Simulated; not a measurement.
# I, a composed functional: a self-consistent calculation at fixed positions

Program: an electronic-structure code (development build), plane waves with its own PAW datasets. The cell is a known structure type with other elements put in, then strained and with its atoms displaced. It was generated, and needn't be a real material.

## Input

Lengths are in Å, energies in eV and positions fractional. Keys for the starting density, mixing and convergence are left out.

```yaml
crystal:
  lattice:
    - [-0.024933, 2.63038, 2.658466]
    - [2.649192, -0.022566, 2.656099]
    - [2.583254, 2.562075, 0.043372]
  atoms:
    - { symbol: I, position: [0.026239, 0.035898, 0.954084] }
kpoints:
  mp_grid: { grid: [6, 6, 6], shift: [0.5, 0.0, 0.0] }
magnetization:
  spin_polarized: false
scf:
  occupations: { method: fermi_dirac, width: 0.0507 }
  lower_state_search: "off"
hamiltonian:
  pseudopotentials: { kind: paw }
  xc: { exchange: rpw86, correlation: pbe }
basis:
  ecutwfc: 420
```

## Result

- Free energy: -7565.1541 eV per cell, -7565.1541 eV per atom (its zero depends on the PAW datasets)
- Energy extrapolated to zero smearing: -7565.1461 eV per cell
- Valence electrons: 17
- k-points at the start of the run: 108
- Spin: not polarised

Electrons near each atom are the smooth valence density's integral over a sphere (radii in Å: I 1.40). The spheres may overlap, only waves up to 11 Å⁻¹ are summed, and the values aren't ionic charges.

| Atom | Electrons |
|---|---|
| I 1 | 14.88 |

Long-wave Fourier components of the smooth valence density, as its integral over the cell times exp(-iG·r), in electrons:

| h k l | d, Å | Re | Im |
|---|---|---|---|
| 1 0 0 | 3.067 | 10.1 | -1.68 |
| 0 1 0 | 3.062 | 9.95 | -2.28 |
| 1 1 1 | 3.027 | 10.1 | -1.03 |
| 0 0 1 | 2.961 | 9.54 | 2.83 |
| 1 1 0 | 2.635 | 8.23 | -3.39 |
| 0 1 1 | 2.627 | 8.87 | 0.56 |
| 1 0 1 | 2.606 | 8.75 | 1.09 |
| 1 -1 0 | 1.883 | 5.96 | 0.36 |
| 1 2 1 | 1.876 | 5.62 | -1.91 |
| 2 1 1 | 1.870 | 5.71 | -1.56 |
| 1 0 -1 | 1.846 | 5.24 | -2.55 |
| 0 1 -1 | 1.837 | 5.04 | -2.84 |
| 1 1 2 | 1.819 | 5.61 | 1.06 |
| 0 2 1 | 1.603 | 4.64 | -0.76 |

This state isn't known to be the ground state.
